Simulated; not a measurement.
# Sr4Se4, a composed functional: a self-consistent calculation at fixed positions

Program: an electronic-structure code (development build), plane waves with its own PAW datasets. The cell is strained, with displaced atoms. It was generated, and needn't be a real material.

## Input

Lengths are in Å, energies in eV and positions fractional. Keys for the starting density, mixing and convergence are left out.

```yaml
crystal:
  lattice:
    - [-3.26227, 6.266288, 2.806884]
    - [3.408312, -3.426423, 6.346368]
    - [3.11675, 3.075279, -0.029791]
  atoms:
    - { symbol: Sr, position: [0.002453, 0.000859, 0.995882] }
    - { symbol: Sr, position: [0.007501, 0.49712, 0.505325] }
    - { symbol: Sr, position: [0.496506, 0.757239, 0.755062] }
    - { symbol: Sr, position: [0.495912, 0.257255, 0.238016] }
    - { symbol: Se, position: [0.256265, 0.374738, 0.87303] }
    - { symbol: Se, position: [0.254426, 0.872263, 0.387116] }
    - { symbol: Se, position: [0.740687, 0.120087, 0.627589] }
    - { symbol: Se, position: [0.759792, 0.621975, 0.130776] }
kpoints:
  mp_grid: { grid: [3, 3, 4], shift: [0.0, 0.5, 0.0] }
magnetization:
  spin_polarized: false
scf:
  occupations: { method: fermi_dirac }
  lower_state_search: "off"
hamiltonian:
  pseudopotentials: { kind: paw }
  xc: { exchange: { b88: 0.8, pbe: 0.2 }, correlation: vwn5 }
basis:
  ecutwfc: 420
```

## Result

- Free energy: -36477.1069 eV per cell, -4559.6384 eV per atom (its zero depends on the PAW datasets)
- Energy extrapolated to zero smearing: -36477.1069 eV per cell
- Valence electrons: 104
- k-points at the start of the run: 19
- Spin: not polarised

Electrons near each atom are the smooth valence density's integral over a sphere (radii in Å: Sr 1.40, Se 1.40). The spheres may overlap, only waves up to 11 Å⁻¹ are summed, and the values aren't ionic charges.

| Atom | Electrons |
|---|---|
| Sr 1 | 8.03 |
| Sr 2 | 8.05 |
| Sr 3 | 8.04 |
| Sr 4 | 8.05 |
| Se 5 | 15.18 |
| Se 6 | 15.17 |
| Se 7 | 15.16 |
| Se 8 | 15.15 |

Long-wave Fourier components of the smooth valence density, as the integral over the cell of the density times exp(-iG·r), in electrons:

| h k l | d, Å | Re | Im |
|---|---|---|---|
| 0 1 0 | 7.719 | -0.05 | 0.10 |
| 1 0 0 | 7.081 | -0.97 | -0.91 |
| 1 -1 0 | 6.031 | -1.15 | -0.63 |
| 1 1 0 | 4.664 | -1.07 | 1.56 |
| 0 0 1 | 4.205 | -0.31 | 1.07 |
| 1 0 1 | 4.160 | 1.34 | -0.12 |
| 0 2 0 | 3.860 | 0.82 | 1.26 |
| 1 -2 0 | 3.818 | -27.1 | 3.48 |
| 0 1 1 | 3.802 | -0.52 | 0.32 |
| 1 -1 1 | 3.793 | 0.59 | -1.55 |
| 0 1 -1 | 3.592 | -26.6 | -2.92 |
| 2 -1 0 | 3.578 | 1.83 | -1.59 |
| 1 1 1 | 3.544 | -26.4 | 1.11 |
| 2 0 0 | 3.540 | -26.3 | 1.55 |

This state isn't known to be the ground state.
